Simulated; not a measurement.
# TlGa2Se4, RPBE: a self-consistent calculation at fixed positions

Program: an electronic-structure code (development build), plane waves with its own PAW datasets. The cell is a crystal's, with a point defect. It was generated, and needn't be a real material.

## Input

Lengths are in Å, energies in eV and positions fractional. Keys for the starting density, mixing and convergence are left out.

```yaml
crystal:
  lattice:
    - [0.02613, -0.049717, 6.487276]
    - [4.071086, -4.194877, 3.29123]
    - [4.0835, 4.233421, -3.258438]
  atoms:
    - { symbol: Tl, position: [0.735484, 0.995874, 0.022808] }
    - { symbol: Ga, position: [0.786343, 0.459207, 0.516537] }
    - { symbol: Ga, position: [0.248238, 0.516681, 0.502465] }
    - { symbol: Se, position: [0.653637, 0.490958, 0.814342] }
    - { symbol: Se, position: [0.157807, 0.186417, 0.520569] }
    - { symbol: Se, position: [0.288538, 0.529107, 0.164971] }
    - { symbol: Se, position: [0.801507, 0.82372, 0.486466] }
kpoints:
  mp_grid: { grid: [4, 3, 3], shift: [0.0, 0.0, 0.5] }
magnetization:
  spin_polarized: false
scf:
  occupations: { method: fermi_dirac }
  lower_state_search: "off"
hamiltonian:
  pseudopotentials: { kind: paw }
  xc: rpbe
basis:
  ecutwfc: 420
```

## Result

- Free energy: -40939.6129 eV per cell, -5848.5161 eV per atom (its zero depends on the PAW datasets)
- Energy extrapolated to zero smearing: -40939.5142 eV per cell
- Valence electrons: 103
- k-points at the start of the run: 19
- Spin: not polarised

Electrons near each atom are the smooth valence density's integral over a sphere (radii in Å: Tl 1.40, Ga 1.40, Se 1.40). The spheres may overlap, only waves up to 11 Å⁻¹ are summed, and the values aren't ionic charges.

| Atom | Electrons |
|---|---|
| Tl 1 | 11.10 |
| Ga 2 | 12.14 |
| Ga 3 | 12.03 |
| Se 4 | 14.99 |
| Se 5 | 15.10 |
| Se 6 | 14.88 |
| Se 7 | 14.91 |

Long-wave Fourier components of the smooth valence density, as its integral over the cell times exp(-iG·r), in electrons:

| h k l | d, Å | Re | Im |
|---|---|---|---|
| 0 0 1 | 5.871 | -27.9 | 1.31 |
| 0 1 0 | 5.816 | -28.2 | -0.01 |
| 1 1 -1 | 5.167 | -4.48 | 10.7 |
| 1 1 0 | 5.097 | -3.11 | 9.93 |
| 1 0 0 | 5.092 | 2.51 | 9.19 |
| 1 0 -1 | 5.056 | -1.28 | 9.66 |
| 0 1 -1 | 4.189 | 1.65 | 6.19 |
| 0 1 1 | 4.077 | 12.5 | -0.31 |
| 1 1 -2 | 3.254 | -33.3 | 5.93 |
| 1 2 -1 | 3.246 | 35.4 | 9.55 |
| 2 1 -1 | 3.243 | 18.4 | 9.80 |
| 1 0 1 | 3.227 | -32.4 | 1.55 |
| 1 2 0 | 3.202 | -41.3 | 4.94 |
| 1 1 1 | 3.201 | 38.3 | 12.8 |

This state isn't known to be the ground state.
